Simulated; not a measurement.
# Hf2Al2O2F2, PBE: a self-consistent calculation at fixed positions

Program: an electronic-structure code (development build), plane waves with its own PAW datasets. The cell is a known structure type with other elements put in, then strained and with its atoms displaced. It was generated, and needn't be a real material.

## Input

Lengths are in Å, energies in eV and positions fractional. Keys for the starting density, mixing and convergence are left out.

```yaml
crystal:
  lattice:
    - [1.608912, 2.85221, -0.036832]
    - [-1.741233, 2.928606, -0.01452]
    - [-0.0246, -2.018237, 10.521433]
  atoms:
    - { symbol: Hf, position: [0.024503, 0.995681, 0.000324] }
    - { symbol: Hf, position: [0.536451, 0.483446, 0.496706] }
    - { symbol: Al, position: [0.748315, 0.779123, 0.215267] }
    - { symbol: Al, position: [0.245193, 0.30075, 0.776987] }
    - { symbol: O, position: [0.181258, 0.215107, 0.600495] }
    - { symbol: O, position: [0.769282, 0.832568, 0.402619] }
    - { symbol: F, position: [0.624996, 0.597654, 0.855944] }
    - { symbol: F, position: [0.351292, 0.401031, 0.13869] }
kpoints:
  mp_grid: { grid: [6, 6, 2], shift: [0.5, 0.0, 0.0] }
magnetization:
  spin_polarized: false
scf:
  occupations: { method: fermi_dirac }
  lower_state_search: "off"
hamiltonian:
  pseudopotentials: { kind: paw }
  xc: pbe
basis:
  ecutwfc: 420
```

## Result

- Free energy: -35269.2800 eV per cell, -4408.6600 eV per atom (its zero depends on the PAW datasets)
- Energy extrapolated to zero smearing: -35269.2051 eV per cell
- Valence electrons: 84
- k-points at the start of the run: 36
- Spin: not polarised

Electrons near each atom are the smooth valence density's integral over a sphere (radii in Å: Hf 1.40, Al 1.40, O 0.95, F 0.96). The spheres may overlap, only waves up to 11 Å⁻¹ are summed, and the values aren't ionic charges.

| Atom | Electrons |
|---|---|
| Hf 1 | 24.04 |
| Hf 2 | 24.27 |
| Al 3 | 2.44 |
| Al 4 | 2.63 |
| O 5 | 5.80 |
| O 6 | 5.79 |
| F 7 | 6.79 |
| F 8 | 6.80 |

Long-wave Fourier components of the smooth valence density, as its integral over the cell times exp(-iG·r), in electrons:

| h k l | d, Å | Re | Im |
|---|---|---|---|
| 0 0 1 | 10.502 | 0.22 | -0.31 |
| 0 0 2 | 5.251 | 42.3 | 0.52 |
| 0 0 3 | 3.501 | -8.15 | -1.96 |
| 0 1 0 | 2.943 | -5.35 | -1.81 |
| 0 1 -1 | 2.903 | 25.3 | 3.19 |
| 1 1 -1 | 2.881 | -4.90 | -0.01 |
| 1 1 0 | 2.831 | 26.5 | -4.03 |
| 1 0 0 | 2.824 | -4.23 | 1.09 |
| 1 0 -1 | 2.805 | 27.0 | -7.64 |
| 0 1 1 | 2.770 | 25.6 | 1.80 |
| 1 1 -2 | 2.727 | 25.2 | -5.21 |
| 0 1 -2 | 2.673 | 15.1 | -1.73 |
| 1 0 1 | 2.654 | 24.5 | -6.27 |
| 0 0 4 | 2.626 | 16.3 | 0.83 |

This state isn't known to be the ground state.
